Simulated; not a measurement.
# Ag2Fe2S4, a composed functional: a self-consistent calculation at fixed positions

Program: an electronic-structure code (development build), plane waves with its own PAW datasets. The cell is strained, with displaced atoms. It was generated, and needn't be a real material.

## Input

Lengths are in Å, energies in eV and positions fractional. Keys for the starting density, mixing and convergence are left out.

```yaml
crystal:
  lattice:
    - [0.000129, 5.434512, -0.002203]
    - [5.427723, 0.000129, -0.001215]
    - [2.715137, 2.719518, -5.422829]
  atoms:
    - { symbol: Ag, position: [0.994751, 0.023107, 0.004912] }
    - { symbol: Ag, position: [0.75882, 0.253345, 0.483296] }
    - { symbol: Fe, position: [0.490014, 0.485086, 0.012336] }
    - { symbol: Fe, position: [0.24231, 0.742577, 0.483552] }
    - { symbol: S, position: [0.358632, 0.392081, 0.765523] }
    - { symbol: S, position: [0.597311, 0.128948, 0.230724] }
    - { symbol: S, position: [0.859068, 0.834846, 0.747746] }
    - { symbol: S, position: [0.166002, 0.614702, 0.257669] }
kpoints:
  mp_grid: { grid: [4, 4, 4], shift: [0.0, 0.0, 0.5] }
magnetization:
  spin_polarized: false
scf:
  occupations: { method: methfessel_paxton, width: 0.0774 }
  lower_state_search: "off"
hamiltonian:
  pseudopotentials: { kind: paw }
  xc: { exchange: r2scan, correlation: pbesol }
basis:
  ecutwfc: 500
```

## Result

- Free energy: -27839.0386 eV per cell, -3479.8798 eV per atom (its zero depends on the PAW datasets)
- Energy extrapolated to zero smearing: -27839.0381 eV per cell
- Valence electrons: 94
- k-points at the start of the run: 32
- Spin: not polarised

Electrons near each atom are the smooth valence density's integral over a sphere (radii in Å: Ag 1.40, Fe 1.40, S 1.32). The spheres may overlap, only waves up to 11 Å⁻¹ are summed, and the values aren't ionic charges.

| Atom | Electrons |
|---|---|
| Ag 1 | 18.23 |
| Ag 2 | 18.12 |
| Fe 3 | 15.97 |
| Fe 4 | 15.82 |
| S 5 | 5.49 |
| S 6 | 5.59 |
| S 7 | 5.41 |
| S 8 | 5.63 |

Long-wave Fourier components of the smooth valence density, as its integral over the cell times exp(-iG·r), in electrons:

| h k l | d, Å | Re | Im |
|---|---|---|---|
| 0 0 1 | 5.421 | 0.84 | -4.74 |
| 1 0 1 | 4.860 | -1.25 | -0.61 |
| 1 0 0 | 4.857 | 2.39 | 0.60 |
| 0 1 1 | 4.854 | 1.52 | -2.46 |
| 0 1 0 | 4.853 | -0.35 | -5.09 |
| 1 1 1 | 3.841 | 0.06 | -4.87 |
| 1 -1 0 | 3.840 | -0.09 | 3.31 |
| 1 1 2 | 3.135 | 49.2 | -7.67 |
| 1 -1 1 | 3.134 | 49.2 | 13.7 |
| 1 -1 -1 | 3.133 | 48.7 | -10.7 |
| 1 1 0 | 3.132 | 48.2 | 11.4 |
| 1 0 2 | 3.010 | 4.07 | 3.28 |
| 0 1 2 | 3.009 | 1.17 | -4.92 |
| 1 0 -1 | 3.008 | 0.26 | -2.70 |

This state isn't known to be the ground state.
